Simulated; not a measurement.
# Si2Ir6Na2, a composed functional: a self-consistent calculation at fixed positions

Program: an electronic-structure code (development build), plane waves with its own PAW datasets. The cell is a known structure type with other elements put in, at an estimated volume. It was generated, and needn't be a real material.

## Input

Lengths are in Å, energies in eV and positions fractional. Keys for the starting density, mixing and convergence are left out.

```yaml
crystal:
  lattice:
    - [2.86760468, 4.96683427, 0.0]
    - [-2.86760468, 4.96683427, 0.0]
    - [0.0, 0.0, 5.69075035]
  atoms:
    - { symbol: Si, position: [0.3333, 0.3334, 0.5] }
    - { symbol: Si, position: [0.6666, 0.6667, 0.5] }
    - { symbol: Ir, position: [0.5, 0.5, 0.2422] }
    - { symbol: Ir, position: [0.5, 0.0, 0.2422] }
    - { symbol: Ir, position: [0.0, 0.5, 0.2422] }
    - { symbol: Ir, position: [0.0, 0.5, 0.7578] }
    - { symbol: Ir, position: [0.5, 0.0, 0.7578] }
    - { symbol: Ir, position: [0.5, 0.5, 0.7578] }
    - { symbol: Na, position: [0.0, 0.0, 0.0] }
    - { symbol: Na, position: [0.0, 0.0, 0.5] }
kpoints:
  mp_grid: { grid: [4, 4, 3], shift: [0.0, 0.0, 0.5] }
magnetization:
  spin_polarized: false
scf:
  occupations: { method: methfessel_paxton, width: 0.0103 }
  lower_state_search: "off"
hamiltonian:
  pseudopotentials: { kind: paw }
  xc: { exchange: { b88: 0.34, slater: 0.66 }, correlation: lyp }
basis:
  ecutwfc: 420
```

## Result

- Free energy: -74329.3869 eV per cell, -7432.9387 eV per atom (its zero depends on the PAW datasets)
- Energy extrapolated to zero smearing: -74329.3868 eV per cell
- Valence electrons: 128
- k-points at the start of the run: 14
- Spin: not polarised

Electrons near each atom are the smooth valence density's integral over a sphere (radii in Å: Si 1.40, Ir 1.40, Na 1.40). The spheres may overlap, only waves up to 11 Å⁻¹ are summed, and the values aren't ionic charges.

| Atom | Electrons |
|---|---|
| Si 1 | 5.68 |
| Si 2 | 5.68 |
| Ir 3 | 16.20 |
| Ir 4 | 16.20 |
| Ir 5 | 16.20 |
| Ir 6 | 16.20 |
| Ir 7 | 16.20 |
| Ir 8 | 16.20 |
| Na 9 | 8.40 |
| Na 10 | 8.39 |

Long-wave Fourier components of the smooth valence density, as its integral over the cell times exp(-iG·r), in electrons:

| h k l | d, Å | Re | Im |
|---|---|---|---|
| 0 0 1 | 5.691 | -1.46 | 0.00 |
| 0 1 0 | 4.967 | -14.5 | 0.00 |
| 1 0 0 | 4.967 | -14.5 | 0.00 |
| 1 1 0 | 4.967 | -14.5 | 0.00 |
| 0 1 1 | 3.742 | 0.73 | 0.00 |
| 0 1 -1 | 3.742 | 0.73 | 0.00 |
| 1 0 1 | 3.742 | 0.73 | 0.00 |
| 1 0 -1 | 3.742 | 0.73 | 0.00 |
| 1 1 1 | 3.742 | 0.73 | 0.00 |
| 1 1 -1 | 3.742 | 0.73 | 0.00 |
| 1 -1 0 | 2.868 | -4.12 | 0.00 |
| 1 2 0 | 2.868 | -4.12 | 0.00 |
| 2 1 0 | 2.868 | -4.12 | 0.00 |
| 0 0 2 | 2.845 | -41.3 | 0.00 |

This state isn't known to be the ground state.
